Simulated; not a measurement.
# Tm4Cd4, a composed functional: a self-consistent calculation at fixed positions

Program: an electronic-structure code (development build), plane waves with its own PAW datasets. The cell is disordered. It was generated, and needn't be a real material.

## Input

Lengths are in Å, energies in eV and positions fractional. Keys for the starting density, mixing and convergence are left out.

```yaml
crystal:
  lattice:
    - [5.295636, 0.164213, 0.344843]
    - [-0.283125, 5.930652, 1.350903]
    - [-0.487284, 1.136253, 6.809233]
  atoms:
    - { symbol: Tm, position: [0.522296, 0.257624, 0.738346] }
    - { symbol: Tm, position: [0.047911, 0.553972, 0.635242] }
    - { symbol: Tm, position: [0.635576, 0.950746, 0.467827] }
    - { symbol: Tm, position: [0.908138, 0.840708, 0.916036] }
    - { symbol: Cd, position: [0.824447, 0.323006, 0.052935] }
    - { symbol: Cd, position: [0.719114, 0.508956, 0.323885] }
    - { symbol: Cd, position: [0.141733, 0.025535, 0.302274] }
    - { symbol: Cd, position: [0.400622, 0.819062, 0.090749] }
kpoints:
  mp_grid: { grid: [4, 3, 3], shift: [0.0, 0.5, 0.0] }
magnetization:
  spin_polarized: false
scf:
  occupations: { method: fermi_dirac, width: 0.0961 }
  lower_state_search: "off"
hamiltonian:
  pseudopotentials: { kind: paw }
  xc: { exchange: { b88: 0.11, pbe: 0.89 }, correlation: pbe }
basis:
  ecutwfc: 420
```

## Result

- Free energy: -84683.2177 eV per cell, -10585.4022 eV per atom (its zero depends on the PAW datasets)
- Energy extrapolated to zero smearing: -84682.5534 eV per cell
- Valence electrons: 172
- k-points at the start of the run: 19
- Spin: not polarised

Electrons near each atom are the smooth valence density's integral over a sphere (radii in Å: Tm 1.40, Cd 1.40). The spheres may overlap, only waves up to 11 Å⁻¹ are summed, and the values aren't ionic charges.

| Atom | Electrons |
|---|---|
| Tm 1 | 21.05 |
| Tm 2 | 21.04 |
| Tm 3 | 21.02 |
| Tm 4 | 21.01 |
| Cd 5 | 19.04 |
| Cd 6 | 19.03 |
| Cd 7 | 18.95 |
| Cd 8 | 18.96 |

Long-wave Fourier components of the smooth valence density, as its integral over the cell times exp(-iG·r), in electrons:

| h k l | d, Å | Re | Im |
|---|---|---|---|
| 0 0 1 | 6.397 | 0.82 | -6.52 |
| 0 1 0 | 5.629 | 9.53 | 8.07 |
| 0 1 1 | 5.360 | 13.6 | -11.0 |
| 1 0 0 | 5.309 | 4.19 | 31.7 |
| 1 0 -1 | 4.087 | 7.74 | -1.97 |
| 1 0 1 | 4.084 | 9.82 | 4.17 |
| 1 -1 0 | 3.865 | -23.9 | -27.1 |
| 1 1 0 | 3.859 | -4.27 | -1.31 |
| 1 -1 -1 | 3.776 | -4.73 | 3.48 |
| 1 1 1 | 3.768 | -38.9 | -33.0 |
| 0 1 -1 | 3.599 | -4.37 | 17.6 |
| 0 1 2 | 3.392 | 10.3 | 49.8 |
| 0 0 2 | 3.199 | 2.32 | 0.56 |
| 0 2 1 | 3.038 | -46.4 | 1.64 |

This state isn't known to be the ground state.
